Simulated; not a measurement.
# CaO4H4N, r2SCAN: a self-consistent calculation at fixed positions

Program: an electronic-structure code (development build), plane waves with its own PAW datasets. The system is an isolated atom, molecule or cluster in a periodic box.

## Input

Lengths are in Å, energies in eV and positions fractional. Keys for the starting density, mixing and convergence are left out.

```yaml
crystal:
  lattice:
    - [13.798165, 0.0, 0.0]
    - [0.0, 14.30565, 0.0]
    - [0.0, 0.0, 14.546196]
  atoms:
    - { symbol: Ca, position: [0.554762339, 0.484995619, 0.499966228] }
    - { symbol: O, position: [0.637204674, 0.495512496, 0.357520389] }
    - { symbol: H, position: [0.637864115, 0.562721253, 0.334618647] }
    - { symbol: O, position: [0.389488547, 0.459499386, 0.500343491] }
    - { symbol: H, position: [0.3527591, 0.514104771, 0.500858596] }
    - { symbol: O, position: [0.639235355, 0.490326692, 0.640451509] }
    - { symbol: H, position: [0.6472409, 0.54888286, 0.665381353] }
    - { symbol: O, position: [0.529116223, 0.640566303, 0.504920261] }
    - { symbol: H, position: [0.468992946, 0.659754832, 0.478863999] }
    - { symbol: "N", position: [0.570056207, 0.340245168, 0.496429712] }
kpoints:
  mp_grid: { grid: [1, 1, 1], shift: [0.0, 0.0, 0.0] }
magnetization:
  spin_polarized: false
scf:
  occupations: { method: methfessel_paxton, width: 0.0344 }
  lower_state_search: "off"
hamiltonian:
  pseudopotentials: { kind: paw }
  xc: r2scan
basis:
  ecutwfc: 500
```

## Result

- Free energy: -4530.8673 eV per cell, -453.0867 eV per atom (its zero depends on the PAW datasets)
- Energy extrapolated to zero smearing: -4530.8645 eV per cell
- Valence electrons: 43
- k-points at the start of the run: 1
- Spin: not polarised

Electrons near each atom are the smooth valence density's integral over a sphere (radii in Å: Ca 1.40, O 0.95, H 0.66, N 1.02). The spheres may overlap, only waves up to 11 Å⁻¹ are summed, and the values aren't ionic charges.

| Atom | Electrons |
|---|---|
| Ca 1 | 8.71 |
| O 2 | 5.60 |
| H 3 | 0.93 |
| O 4 | 5.71 |
| H 5 | 1.16 |
| O 6 | 5.71 |
| H 7 | 1.19 |
| O 8 | 5.68 |
| H 9 | 1.09 |
| N 10 | 4.15 |

Long-wave Fourier components of the smooth valence density, as its integral over the cell times exp(-iG·r), in electrons:

| h k l | d, Å | Re | Im |
|---|---|---|---|
| 0 0 1 | 14.546 | -36.8 | -0.03 |
| 0 1 0 | 14.306 | -36.9 | -1.16 |
| 1 0 0 | 13.798 | -34.2 | 12.3 |
| 0 1 1 | 10.200 | 31.0 | 1.13 |
| 0 1 -1 | 10.200 | 30.9 | 1.11 |
| 1 0 1 | 10.011 | 30.1 | -7.91 |
| 1 0 -1 | 10.011 | 30.1 | -8.08 |
| 1 1 0 | 9.931 | 29.0 | -10.4 |
| 1 -1 0 | 9.931 | 28.4 | -11.1 |
| 1 1 1 | 8.202 | -25.1 | 6.29 |
| 1 1 -1 | 8.202 | -25.2 | 6.26 |
| 1 -1 1 | 8.202 | -24.5 | 6.81 |
| 1 -1 -1 | 8.202 | -24.5 | 7.11 |
| 0 0 2 | 7.273 | 23.2 | -0.07 |

This state isn't known to be the ground state.
